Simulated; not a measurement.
# Sm, a composed functional: a self-consistent calculation at fixed positions

Program: an electronic-structure code (development build), plane waves with its own PAW datasets. The cell is a known structure type with other elements put in, at an estimated volume. It was generated, and needn't be a real material.

## Input

Lengths are in Å, energies in eV and positions fractional. Keys for the starting density, mixing and convergence are left out.

```yaml
crystal:
  lattice:
    - [-1.894394, 1.894394, 1.894394]
    - [1.894394, -1.894394, 1.894394]
    - [1.894394, 1.894394, -1.894394]
  atoms:
    - { symbol: Sm, position: [0.0, 0.0, 0.0], spin: 5.0 }
kpoints:
  mp_grid: { grid: [4, 4, 4], shift: [0, 0, 0] }
magnetization:
  spin_polarized: true
scf:
  occupations: { method: fermi_dirac }
hamiltonian:
  pseudopotentials: { kind: paw }
  xc:
    exchange: pbe
    correlation: pbe
    exx: [{ coeff: 0.383, omega: 0.995 }, { coeff: 0.106 }]
basis:
  ecutwfc: 420
```

## Result

The hybrid ran on the mesh above. Its free energy and density were then corrected to a 7×7×7 mesh, by adding the change that a PBE run showed between the two meshes.

- Free energy: -8246.3522 eV per cell, -8246.3522 eV per atom (its zero depends on the PAW datasets)
- Valence electrons: 16
- Spin: collinear
- Total spin moment of the cell: about 5.8 μB

Electrons near each atom are the smooth valence density's integral over a sphere (radii in Å: Sm 1.40). The spheres may overlap, only waves up to 11 Å⁻¹ are summed, and the values aren't ionic charges. The spin moments are the program's own, from other spheres that don't overlap.

| Atom | Electrons | Spin moment, μB |
|---|---|---|
| Sm 1 | 13.82 | 5.62 |

Long-wave Fourier components of the smooth valence density, as its integral over the cell times exp(-iG·r), in electrons:

| h k l | d, Å | Re | Im |
|---|---|---|---|
| 0 0 1 | 2.679 | 7.59 | 0.00 |
| 0 1 0 | 2.679 | 7.59 | 0.00 |
| 0 1 -1 | 2.679 | 7.59 | 0.00 |
| 1 0 0 | 2.679 | 7.59 | 0.00 |
| 1 0 -1 | 2.679 | 7.59 | 0.00 |
| 1 -1 0 | 2.679 | 7.59 | 0.00 |
| 1 1 -1 | 1.894 | 4.62 | 0.00 |
| 1 -1 1 | 1.894 | 4.62 | 0.00 |
| 1 -1 -1 | 1.894 | 4.60 | 0.00 |
| 0 2 -1 | 1.547 | 2.79 | 0.00 |
| 1 0 1 | 1.547 | 2.78 | 0.00 |
| 1 1 0 | 1.547 | 2.82 | 0.00 |
| 1 1 -2 | 1.547 | 2.82 | 0.00 |
| 2 0 -1 | 1.547 | 2.79 | 0.00 |

A later search on this cell and these settings reached a state 20 meV per atom lower, so the state above isn't the ground state. An open f shell has many self-consistent states, and a run often ends in a higher one.
